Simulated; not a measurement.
# Y2Os4Si4, PBE: a self-consistent calculation at fixed positions

Program: an electronic-structure code (development build), plane waves with its own PAW datasets. The cell is disordered. It was generated, and needn't be a real material.

## Input

Lengths are in Å, energies in eV and positions fractional. Keys for the starting density, mixing and convergence are left out.

```yaml
crystal:
  lattice:
    - [6.099107, 0.952453, 0.679736]
    - [0.224563, 6.345023, 0.297929]
    - [-0.761236, -1.064109, 4.610177]
  atoms:
    - { symbol: "Y", position: [0.231709, 0.922671, 0.671378] }
    - { symbol: "Y", position: [0.522285, 0.076214, 0.234026] }
    - { symbol: Os, position: [0.957922, 0.795082, 0.1639] }
    - { symbol: Os, position: [0.838255, 0.233663, 0.917585] }
    - { symbol: Os, position: [0.713511, 0.859019, 0.695279] }
    - { symbol: Os, position: [0.522365, 0.481389, 0.647908] }
    - { symbol: Si, position: [0.357612, 0.685592, 0.103656] }
    - { symbol: Si, position: [0.959089, 0.522766, 0.722835] }
    - { symbol: Si, position: [0.907413, 0.220254, 0.420488] }
    - { symbol: Si, position: [0.23741, 0.343026, 0.948624] }
kpoints:
  mp_grid: { grid: [3, 3, 4], shift: [0.0, 0.5, 0.0] }
magnetization:
  spin_polarized: false
scf:
  occupations: { method: fermi_dirac }
  lower_state_search: "off"
hamiltonian:
  pseudopotentials: { kind: paw }
  xc: pbe
basis:
  ecutwfc: 420
```

## Result

- Free energy: -55773.8576 eV per cell, -5577.3858 eV per atom (its zero depends on the PAW datasets)
- Energy extrapolated to zero smearing: -55773.7025 eV per cell
- Valence electrons: 102
- k-points at the start of the run: 19
- Spin: not polarised

Electrons near each atom are the smooth valence density's integral over a sphere (radii in Å: Y 1.40, Os 1.40, Si 1.40). The spheres may overlap, only waves up to 11 Å⁻¹ are summed, and the values aren't ionic charges.

| Atom | Electrons |
|---|---|
| Y 1 | 9.16 |
| Y 2 | 9.22 |
| Os 3 | 14.80 |
| Os 4 | 14.99 |
| Os 5 | 14.88 |
| Os 6 | 14.71 |
| Si 7 | 3.54 |
| Si 8 | 4.04 |
| Si 9 | 3.79 |
| Si 10 | 3.61 |

Long-wave Fourier components of the smooth valence density, as its integral over the cell times exp(-iG·r), in electrons:

| h k l | d, Å | Re | Im |
|---|---|---|---|
| 0 1 0 | 6.146 | 10.9 | 6.48 |
| 1 0 0 | 6.086 | -0.33 | 20.3 |
| 1 1 0 | 4.779 | 10.4 | 8.96 |
| 0 0 1 | 4.706 | 4.43 | 17.0 |
| 0 1 -1 | 4.086 | 1.01 | 0.38 |
| 1 -1 0 | 3.979 | 3.93 | -1.42 |
| 1 0 -1 | 3.819 | 21.7 | 13.1 |
| 1 1 -1 | 3.685 | -12.7 | -4.48 |
| 1 0 1 | 3.633 | 7.36 | -3.85 |
| 0 1 1 | 3.464 | 5.12 | -12.4 |
| 1 -1 1 | 3.159 | -20.9 | 10.8 |
| 1 1 1 | 3.097 | 15.1 | 11.7 |
| 0 2 0 | 3.073 | -4.83 | 14.0 |
| 2 0 0 | 3.043 | 4.57 | 5.94 |

This state isn't known to be the ground state.
